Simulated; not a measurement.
# Dy4Br7ClCo4, PBE: a self-consistent calculation at fixed positions

Program: an electronic-structure code (development build), plane waves with its own PAW datasets. The cell is a crystal's, with a point defect. It was generated, and needn't be a real material.

## Input

Lengths are in Å, energies in eV and positions fractional. Keys for the starting density, mixing and convergence are left out.

```yaml
crystal:
  lattice:
    - [8.192108, 0.024104, -0.003543]
    - [0.012444, 4.20608, 0.003268]
    - [-0.004806, 0.008586, 10.892349]
  atoms:
    - { symbol: Dy, position: [0.138234, 0.257914, 0.130008] }
    - { symbol: Dy, position: [0.3625, 0.750234, 0.627529] }
    - { symbol: Dy, position: [0.631665, 0.247919, 0.371181] }
    - { symbol: Dy, position: [0.863043, 0.748537, 0.868054] }
    - { symbol: Br, position: [0.171997, 0.263661, 0.806334] }
    - { symbol: Br, position: [0.331103, 0.759123, 0.312153] }
    - { symbol: Br, position: [0.667332, 0.253905, 0.694304] }
    - { symbol: Br, position: [0.838548, 0.748025, 0.195362] }
    - { symbol: Br, position: [0.241985, 0.239115, 0.402276] }
    - { symbol: Br, position: [0.254916, 0.748339, 0.90165] }
    - { symbol: Br, position: [0.742693, 0.255882, 0.094391] }
    - { symbol: Cl, position: [0.759004, 0.754608, 0.59606] }
    - { symbol: Co, position: [0.996286, 0.252444, 0.618228] }
    - { symbol: Co, position: [0.503954, 0.763211, 0.120446] }
    - { symbol: Co, position: [0.491572, 0.23946, 0.882969] }
    - { symbol: Co, position: [0.004314, 0.74864, 0.380429] }
kpoints:
  mp_grid: { grid: [3, 4, 2], shift: [0.5, 0.5, 0.0] }
magnetization:
  spin_polarized: false
scf:
  occupations: { method: fermi_dirac }
  lower_state_search: "off"
hamiltonian:
  pseudopotentials: { kind: paw }
  xc: pbe
basis:
  ecutwfc: 420
```

## Result

- Free energy: -83465.3172 eV per cell, -5216.5823 eV per atom (its zero depends on the PAW datasets)
- Energy extrapolated to zero smearing: -83463.3801 eV per cell
- Valence electrons: 204
- k-points at the start of the run: 12
- Spin: not polarised

Electrons near each atom are the smooth valence density's integral over a sphere (radii in Å: Dy 1.40, Br 1.40, Cl 1.28, Co 1.39). The spheres may overlap, only waves up to 11 Å⁻¹ are summed, and the values aren't ionic charges.

| Atom | Electrons |
|---|---|
| Dy 1 | 17.81 |
| Dy 2 | 17.81 |
| Dy 3 | 17.80 |
| Dy 4 | 17.80 |
| Br 5 | 6.37 |
| Br 6 | 6.37 |
| Br 7 | 6.25 |
| Br 8 | 6.31 |
| Br 9 | 6.32 |
| Br 10 | 6.31 |
| Br 11 | 6.25 |
| Cl 12 | 6.29 |
| Co 13 | 16.09 |
| Co 14 | 16.12 |
| Co 15 | 16.14 |
| Co 16 | 16.18 |

Long-wave Fourier components of the smooth valence density, as its integral over the cell times exp(-iG·r), in electrons:

| h k l | d, Å | Re | Im |
|---|---|---|---|
| 0 0 1 | 10.892 | -0.80 | -0.10 |
| 1 0 0 | 8.192 | -0.22 | -1.10 |
| 1 0 -1 | 6.550 | -11.2 | -0.60 |
| 1 0 1 | 6.544 | -12.2 | 0.21 |
| 0 0 2 | 5.446 | -7.62 | 0.07 |
| 1 0 -2 | 4.537 | 16.2 | 0.28 |
| 1 0 2 | 4.534 | -18.0 | -0.71 |
| 0 1 0 | 4.206 | 1.08 | 0.53 |
| 2 0 0 | 4.096 | 22.6 | 0.80 |
| 0 1 1 | 3.926 | 1.15 | -1.63 |
| 0 1 -1 | 3.922 | -0.41 | -0.57 |
| 2 0 -1 | 3.835 | 32.3 | 2.09 |
| 2 0 1 | 3.833 | -32.6 | -1.41 |
| 1 1 0 | 3.751 | -4.57 | 1.21 |

This state isn't known to be the ground state.
